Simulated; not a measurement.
# Zn2Te2Ca, a composed functional: a self-consistent calculation at fixed positions

Program: an electronic-structure code (development build), plane waves with its own PAW datasets. The cell is a known structure type with other elements put in, at an estimated volume, with no exact symmetry. It was generated, and needn't be a real material.

## Input

Lengths are in Å, energies in eV and positions fractional. Keys for the starting density, mixing and convergence are left out.

```yaml
crystal:
  lattice:
    - [2.20730231, 3.89178305, -0.06477183]
    - [-2.42161086, 4.01551403, -0.17790645]
    - [0.19152692, -0.23719496, 7.52392986]
  atoms:
    - { symbol: Zn, position: [0.349806, 0.297185, 0.623076] }
    - { symbol: Zn, position: [0.623868, 0.66594, 0.352417] }
    - { symbol: Te, position: [0.322961, 0.348852, 0.262219] }
    - { symbol: Te, position: [0.675049, 0.67362, 0.727171] }
    - { symbol: Ca, position: [0.001322, 0.041615, 0.008581] }
kpoints:
  mp_grid: { grid: [5, 5, 3], shift: [0.5, 0.5, 0.5] }
magnetization:
  spin_polarized: false
scf:
  occupations: { method: fermi_dirac }
  lower_state_search: "off"
hamiltonian:
  pseudopotentials: { kind: paw }
  xc: { exchange: r2scan, correlation: pbe }
basis:
  ecutwfc: 500
```

## Result

- Free energy: -22462.5968 eV per cell, -4492.5194 eV per atom (its zero depends on the PAW datasets)
- Energy extrapolated to zero smearing: -22462.5531 eV per cell
- Valence electrons: 66
- k-points at the start of the run: 38
- Spin: not polarised

Electrons near each atom are the smooth valence density's integral over a sphere (radii in Å: Zn 1.40, Te 1.40, Ca 1.40). The spheres may overlap, only waves up to 11 Å⁻¹ are summed, and the values aren't ionic charges.

| Atom | Electrons |
|---|---|
| Zn 1 | 11.13 |
| Zn 2 | 11.21 |
| Te 3 | 14.24 |
| Te 4 | 14.16 |
| Ca 5 | 8.33 |

Long-wave Fourier components of the smooth valence density, as its integral over the cell times exp(-iG·r), in electrons:

| h k l | d, Å | Re | Im |
|---|---|---|---|
| 0 0 1 | 7.507 | -9.18 | -1.73 |
| 0 1 0 | 4.079 | -13.3 | -1.80 |
| 1 1 0 | 3.944 | -13.7 | -2.66 |
| 1 0 0 | 3.900 | -15.9 | -1.16 |
| 0 0 2 | 3.753 | -17.7 | -2.55 |
| 0 1 -1 | 3.699 | 18.2 | -3.70 |
| 1 1 -1 | 3.581 | 6.84 | 2.44 |
| 0 1 1 | 3.479 | 6.12 | 1.99 |
| 1 0 1 | 3.475 | 6.34 | 1.79 |
| 1 0 -1 | 3.446 | 23.3 | -0.28 |
| 1 1 1 | 3.408 | 17.7 | -4.47 |
| 0 1 -2 | 2.868 | 26.9 | -2.22 |
| 1 1 -2 | 2.804 | 3.81 | -3.06 |
| 1 0 2 | 2.718 | 5.50 | -2.31 |

This state isn't known to be the ground state.
